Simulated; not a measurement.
# Sb4O8, r2SCAN: a self-consistent calculation at fixed positions

Program: an electronic-structure code (development build), plane waves with its own PAW datasets. The cell is strained, with displaced atoms. It was generated, and needn't be a real material.

## Input

Lengths are in Å, energies in eV and positions fractional. Keys for the starting density, mixing and convergence are left out.

```yaml
crystal:
  lattice:
    - [0.099467, 4.820112, 0.164663]
    - [5.983246, -2.28602, 0.032265]
    - [1.258459, -0.149461, -5.127587]
  atoms:
    - { symbol: Sb, position: [0.537663, 0.51896, 0.0291] }
    - { symbol: Sb, position: [0.994948, 0.489469, 0.488853] }
    - { symbol: Sb, position: [0.305298, 0.993692, 0.720394] }
    - { symbol: Sb, position: [0.71913, 0.976761, 0.261212] }
    - { symbol: O, position: [0.271033, 0.410017, 0.325387] }
    - { symbol: O, position: [0.84192, 0.608265, 0.163204] }
    - { symbol: O, position: [0.77687, 0.635215, 0.67286] }
    - { symbol: O, position: [0.130648, 0.362062, 0.845871] }
    - { symbol: O, position: [0.53566, 0.200451, 0.012581] }
    - { symbol: O, position: [0.312194, 0.810183, 0.461989] }
    - { symbol: O, position: [0.485312, 0.776543, 0.99238] }
    - { symbol: O, position: [0.69707, 0.192788, 0.528494] }
kpoints:
  mp_grid: { grid: [4, 3, 4], shift: [0.0, 0.5, 0.5] }
magnetization:
  spin_polarized: false
scf:
  occupations: { method: fermi_dirac }
  lower_state_search: "off"
hamiltonian:
  pseudopotentials: { kind: paw }
  xc: r2scan
basis:
  ecutwfc: 500
```

## Result

- Free energy: -30536.8115 eV per cell, -2544.7343 eV per atom (its zero depends on the PAW datasets)
- Energy extrapolated to zero smearing: -30536.8115 eV per cell
- Valence electrons: 108
- k-points at the start of the run: 24
- Spin: not polarised

Electrons near each atom are the smooth valence density's integral over a sphere (radii in Å: Sb 1.40, O 0.95). The spheres may overlap, only waves up to 11 Å⁻¹ are summed, and the values aren't ionic charges.

| Atom | Electrons |
|---|---|
| Sb 1 | 15.38 |
| Sb 2 | 13.94 |
| Sb 3 | 13.14 |
| Sb 4 | 13.05 |
| O 5 | 5.89 |
| O 6 | 6.22 |
| O 7 | 5.73 |
| O 8 | 5.67 |
| O 9 | 5.75 |
| O 10 | 5.83 |
| O 11 | 6.02 |
| O 12 | 5.85 |

Long-wave Fourier components of the smooth valence density, as the integral over the cell of the density times exp(-iG·r), in electrons:

| h k l | d, Å | Re | Im |
|---|---|---|---|
| 0 1 0 | 5.880 | -9.76 | 3.47 |
| 0 0 1 | 5.142 | -2.02 | -3.74 |
| 1 0 0 | 4.540 | -13.0 | 4.70 |
| 0 1 1 | 4.383 | -1.36 | 4.88 |
| 1 -1 0 | 4.367 | -11.2 | 0.59 |
| 1 -1 -1 | 3.593 | 6.87 | 4.04 |
| 0 1 -1 | 3.504 | -6.51 | -2.82 |
| 1 0 1 | 3.441 | -6.01 | 5.20 |
| 1 0 -1 | 3.367 | -35.3 | 1.65 |
| 1 1 0 | 3.124 | -14.9 | -4.22 |
| 1 -1 1 | 3.115 | 36.6 | -3.39 |
| 1 -2 0 | 2.959 | -14.5 | -2.22 |
| 0 2 0 | 2.940 | 20.8 | 0.83 |
| 1 1 1 | 2.844 | 26.6 | -4.88 |

This state isn't known to be the ground state.
